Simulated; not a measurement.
# O10Na2V4, PBE +U: a self-consistent calculation at fixed positions

Program: an electronic-structure code (development build), plane waves with its own PAW datasets. The cell matches entry 1542198 of the Crystallography Open Database, at 1.034 times its volume per atom.

## Input

Lengths are in Å, energies in eV and positions fractional. Keys for the starting density, mixing and convergence are left out.

```yaml
crystal:
  lattice:
    - [11.45497634, 0.0, 0.0]
    - [0.0, 3.65216476, 0.0]
    - [0.0, 0.0, 4.84427502]
  atoms:
    - { symbol: O, position: [0.177, 0.0, 0.47], spin: 0.6 }
    - { symbol: O, position: [0.677, 0.5, 0.53], spin: 0.6 }
    - { symbol: Na, position: [0.465, 0.0, 0.44], spin: 0.6 }
    - { symbol: Na, position: [0.965, 0.5, 0.56], spin: 0.6 }
    - { symbol: O, position: [0.83, 0.0, 0.406], spin: 0.6 }
    - { symbol: O, position: [0.33, 0.5, 0.594], spin: 0.6 }
    - { symbol: O, position: [0.998, 0.0, 0.005], spin: 0.6 }
    - { symbol: O, position: [0.498, 0.5, 0.995], spin: 0.6 }
    - { symbol: O, position: [0.315, 0.0, 0.021], spin: 0.6 }
    - { symbol: O, position: [0.815, 0.5, 0.979], spin: 0.6 }
    - { symbol: V, position: [0.1614, 0.0, 0.119], spin: -0.38 }
    - { symbol: V, position: [0.6614, 0.5, 0.881], spin: -0.38 }
    - { symbol: O, position: [0.676, 0.0, 0.06], spin: 0.6 }
    - { symbol: O, position: [0.176, 0.5, 0.94], spin: 0.6 }
    - { symbol: V, position: [0.8537, 0.0, 0.0945], spin: 0.38 }
    - { symbol: V, position: [0.3537, 0.5, 0.9055], spin: 0.38 }
kpoints:
  mp_grid: { grid: [2, 5, 4], shift: [0.5, 0.5, 0.5] }
magnetization:
  spin_polarized: true
scf:
  occupations: { method: fermi_dirac }
  lower_state_search: "off"
hamiltonian:
  pseudopotentials: { kind: paw }
  xc: pbe
  hubbard:
    projectors: all-electron-ortho-atomic
    sites: [{ species: V, l: d, u: 2.4, j: 0.66 }]
basis:
  ecutwfc: 420
```

## Result

- Free energy: -20298.7125 eV per cell, -1268.6695 eV per atom (its zero depends on the PAW datasets)
- Valence electrons: 130
- Spin: collinear
- Total spin moment of the cell: about -2.0 μB

Electrons near each atom are the smooth valence density's integral over a sphere (radii in Å: O 0.95, Na 1.40, V 1.40). The spheres may overlap, only waves up to 11 Å⁻¹ are summed, and the values aren't ionic charges. The spin moments are the program's own, from other spheres that don't overlap.

| Atom | Electrons | Spin moment, μB |
|---|---|---|
| O 1 | 5.59 | 0.07 |
| O 2 | 5.59 | 0.07 |
| Na 3 | 8.17 | 0.00 |
| Na 4 | 8.17 | 0.00 |
| O 5 | 5.82 | 0.01 |
| O 6 | 5.82 | 0.01 |
| O 7 | 5.75 | 0.06 |
| O 8 | 5.75 | 0.06 |
| O 9 | 5.80 | 0.01 |
| O 10 | 5.80 | 0.01 |
| V 11 | 13.49 | -0.63 |
| V 12 | 13.49 | -0.63 |
| O 13 | 5.66 | -0.01 |
| O 14 | 5.66 | -0.01 |
| V 15 | 14.66 | -0.14 |
| V 16 | 14.66 | -0.14 |

Long-wave Fourier components of the smooth valence density, as its integral over the cell times exp(-iG·r), in electrons:

| h k l | d, Å | Re | Im |
|---|---|---|---|
| 2 0 0 | 5.728 | -17.3 | 7.99 |
| 0 0 1 | 4.844 | 30.5 | 0.00 |
| 1 0 1 | 4.462 | 1.71 | -10.5 |
| 1 0 -1 | 4.462 | -1.71 | 10.5 |
| 2 0 1 | 3.699 | -14.0 | -2.17 |
| 2 0 -1 | 3.699 | -14.0 | -2.17 |
| 1 1 0 | 3.480 | 17.1 | -4.37 |
| 1 -1 0 | 3.480 | 17.1 | -4.37 |
| 3 0 1 | 2.999 | -0.78 | 25.6 |
| 3 0 -1 | 2.999 | 0.78 | -25.6 |
| 0 1 1 | 2.916 | 0.00 | -36.3 |
| 0 1 -1 | 2.916 | 0.00 | 36.3 |
| 4 0 0 | 2.864 | -15.3 | 15.3 |
| 1 1 1 | 2.826 | 20.1 | 3.97 |

This state isn't known to be the ground state.
